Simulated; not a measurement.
# Bi2Ti2Br2S4, BLYP: a self-consistent calculation at fixed positions

Program: an electronic-structure code (development build), plane waves with its own PAW datasets. The cell is a known structure type with other elements put in, at an estimated volume. It was generated, and needn't be a real material.

## Input

Lengths are in Å, energies in eV and positions fractional. Keys for the starting density, mixing and convergence are left out.

```yaml
crystal:
  lattice:
    - [0.0, 3.96600205, 0.0]
    - [6.414109, -1.98300102, 0.0]
    - [0.17691851, 0.0, -9.47246827]
  atoms:
    - { symbol: Bi, position: [0.28313, 0.56626, 0.30409] }
    - { symbol: Bi, position: [0.71687, 0.43374, 0.69591] }
    - { symbol: Ti, position: [0.0, 0.0, 0.5] }
    - { symbol: Ti, position: [0.0, 0.0, 0.0] }
    - { symbol: Br, position: [0.63792, 0.27584, 0.0724] }
    - { symbol: Br, position: [0.36208, 0.72416, 0.9276] }
    - { symbol: S, position: [0.9196, 0.8392, 0.2559] }
    - { symbol: S, position: [0.0804, 0.1608, 0.7441] }
    - { symbol: S, position: [0.3567, 0.7134, 0.5534] }
    - { symbol: S, position: [0.6433, 0.2866, 0.4466] }
kpoints:
  mp_grid: { grid: [5, 3, 2], shift: [0.0, 0.0, 0.0] }
magnetization:
  spin_polarized: false
scf:
  occupations: { method: fermi_dirac, width: 0.0616 }
  lower_state_search: "off"
hamiltonian:
  pseudopotentials: { kind: paw }
  xc: blyp
total_charge: -2
basis:
  ecutwfc: 420
```

## Result

- Free energy: -39065.2668 eV per cell, -3906.5267 eV per atom (its zero depends on the PAW datasets)
- Energy extrapolated to zero smearing: -39065.1635 eV per cell
- Valence electrons: 94
- k-points at the start of the run: 16
- Spin: not polarised

Electrons near each atom are the smooth valence density's integral over a sphere (radii in Å: Bi 1.40, Ti 1.40, Br 1.40, S 1.32). The spheres may overlap, only waves up to 11 Å⁻¹ are summed, and the values aren't ionic charges.

| Atom | Electrons |
|---|---|
| Bi 1 | 12.89 |
| Bi 2 | 12.89 |
| Ti 3 | 10.80 |
| Ti 4 | 10.80 |
| Br 5 | 6.19 |
| Br 6 | 6.19 |
| S 7 | 5.47 |
| S 8 | 5.47 |
| S 9 | 5.44 |
| S 10 | 5.44 |

Long-wave Fourier components of the smooth valence density, as its integral over the cell times exp(-iG·r), in electrons:

| h k l | d, Å | Re | Im |
|---|---|---|---|
| 0 0 1 | 9.473 | -8.60 | 0.00 |
| 0 1 0 | 6.413 | -0.91 | 0.00 |
| 0 1 1 | 5.357 | 16.8 | 0.00 |
| 0 1 -1 | 5.265 | -1.82 | 0.00 |
| 0 0 2 | 4.736 | 5.81 | 0.00 |
| 0 1 2 | 3.844 | 17.8 | 0.00 |
| 1 0 0 | 3.789 | 9.75 | 0.00 |
| 1 -1 0 | 3.789 | 9.75 | 0.00 |
| 0 1 -2 | 3.776 | 32.1 | 0.00 |
| 1 0 1 | 3.525 | -8.78 | 0.00 |
| 1 -1 -1 | 3.525 | -8.78 | 0.00 |
| 1 0 -1 | 3.511 | 10.1 | 0.00 |
| 1 -1 1 | 3.511 | 10.1 | 0.00 |
| 0 2 0 | 3.207 | 12.7 | 0.00 |

This state isn't known to be the ground state.
